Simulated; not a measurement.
# Si2Co2Dy, PBEsol: a self-consistent calculation at fixed positions

Program: an electronic-structure code (development build), plane waves with its own PAW datasets. The cell is a slab in vacuum. It was generated, and needn't be a real material.

## Input

Lengths are in Å, energies in eV and positions fractional. Keys for the starting density, mixing and convergence are left out.

```yaml
crystal:
  lattice:
    - [3.903081, 0.0, 0.0]
    - [0.007207, 3.959358, 0.0]
    - [0.0, 0.0, 20.7997506]
  atoms:
    - { symbol: Si, position: [0.421173, 0.461249, 0.40865875] }
    - { symbol: Si, position: [0.907081, 0.961902, 0.52894344] }
    - { symbol: Co, position: [0.857073, 0.416629, 0.46434484] }
    - { symbol: Co, position: [0.418436, 0.960158, 0.47377843] }
    - { symbol: Dy, position: [0.420016, 0.405757, 0.59134125] }
kpoints:
  mp_grid: { grid: [5, 5, 1], shift: [0.0, 0.0, 0.0] }
magnetization:
  spin_polarized: false
scf:
  occupations: { method: fermi_dirac }
  lower_state_search: "off"
hamiltonian:
  pseudopotentials: { kind: paw }
  xc: pbesol
efield:
  axis: 3
  dipole_correction: true
  amplitude: -0.156
basis:
  ecutwfc: 420
```

## Result

- Free energy: -21921.6215 eV per cell, -4384.3243 eV per atom (its zero depends on the PAW datasets)
- Energy extrapolated to zero smearing: -21921.1663 eV per cell
- Valence electrons: 62
- k-points at the start of the run: 13
- Spin: not polarised

Electrons near each atom are the smooth valence density's integral over a sphere (radii in Å: Si 1.40, Co 1.39, Dy 1.40). The spheres may overlap, only waves up to 11 Å⁻¹ are summed, and the values aren't ionic charges.

| Atom | Electrons |
|---|---|
| Si 1 | 3.44 |
| Si 2 | 3.66 |
| Co 3 | 16.97 |
| Co 4 | 16.94 |
| Dy 5 | 17.87 |

Long-wave Fourier components of the smooth valence density, as its integral over the cell times exp(-iG·r), in electrons:

| h k l | d, Å | Re | Im |
|---|---|---|---|
| 0 0 1 | 20.800 | -56.8 | 2.77 |
| 0 0 2 | 10.400 | 43.3 | -2.83 |
| 0 0 3 | 6.933 | -26.3 | -1.18 |
| 0 0 4 | 5.200 | 10.9 | 8.81 |
| 0 0 5 | 4.160 | -0.61 | -18.2 |
| 0 1 0 | 3.959 | -10.7 | -11.9 |
| 1 0 0 | 3.903 | -16.4 | -2.68 |
| 0 1 1 | 3.889 | 11.4 | 5.46 |
| 0 1 -1 | 3.889 | 5.17 | 15.1 |
| 1 0 1 | 3.836 | 18.6 | -4.12 |
| 1 0 -1 | 3.836 | 9.59 | 7.39 |
| 0 1 2 | 3.700 | -7.09 | 1.75 |
| 0 1 -2 | 3.700 | 2.74 | -14.1 |
| 1 0 2 | 3.654 | -15.9 | 10.5 |

This state isn't known to be the ground state.
